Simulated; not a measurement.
# TbMo2, r2SCAN: a self-consistent calculation at fixed positions

Program: an electronic-structure code (development build), plane waves with its own PAW datasets. The cell is a known structure type with other elements put in, at an estimated volume. It was generated, and needn't be a real material.

## Input

Lengths are in Å, energies in eV and positions fractional. Keys for the starting density, mixing and convergence are left out.

```yaml
crystal:
  lattice:
    - [0.0, 3.01827, 3.01827]
    - [3.01827, 0.0, 3.01827]
    - [3.01827, 3.01827, 0.0]
  atoms:
    - { symbol: Tb, position: [0.0, 0.0, 0.0] }
    - { symbol: Mo, position: [0.25, 0.25, 0.25] }
    - { symbol: Mo, position: [0.75, 0.75, 0.75] }
kpoints:
  mp_grid: { grid: [5, 5, 5], shift: [0.0, 0.0, 0.0] }
magnetization:
  spin_polarized: false
scf:
  occupations: { method: gaussian, width: 0.2108 }
  lower_state_search: standard
hamiltonian:
  pseudopotentials: { kind: paw }
  xc: r2scan
basis:
  ecutwfc: 500
```

## Result

- Free energy: -19881.1736 eV per cell, -6627.0579 eV per atom (its zero depends on the PAW datasets)
- Energy extrapolated to zero smearing: -19881.1157 eV per cell
- Valence electrons: 47
- k-points at the start of the run: 63 (the crystal's symmetry wasn't imposed)
- Spin: not polarised

Electrons near each atom are the smooth valence density's integral over a sphere (radii in Å: Tb 1.40, Mo 1.40). The spheres may overlap, only waves up to 11 Å⁻¹ are summed, and the values aren't ionic charges.

| Atom | Electrons |
|---|---|
| Tb 1 | 17.92 |
| Mo 2 | 12.89 |
| Mo 3 | 12.89 |

Long-wave Fourier components of the smooth valence density, as its integral over the cell times exp(-iG·r), in electrons:

| h k l | d, Å | Re | Im |
|---|---|---|---|
| 0 0 1 | 3.485 | 13.0 | 0.00 |
| 0 1 0 | 3.485 | 13.0 | 0.00 |
| 1 0 0 | 3.485 | 13.0 | 0.00 |
| 1 1 1 | 3.485 | 13.0 | 0.00 |
| 0 1 1 | 3.018 | -3.83 | 0.00 |
| 1 0 1 | 3.018 | -3.83 | 0.00 |
| 1 1 0 | 3.018 | -3.83 | 0.00 |
| 0 1 -1 | 2.134 | 18.0 | 0.00 |
| 1 0 -1 | 2.134 | 18.0 | 0.00 |
| 1 1 2 | 2.134 | 18.0 | 0.00 |
| 1 2 1 | 2.134 | 18.0 | 0.00 |
| 1 -1 0 | 2.134 | 18.0 | 0.00 |
| 2 1 1 | 2.134 | 18.0 | 0.00 |
| 0 1 2 | 1.820 | 6.44 | 0.00 |

This state isn't known to be the ground state.
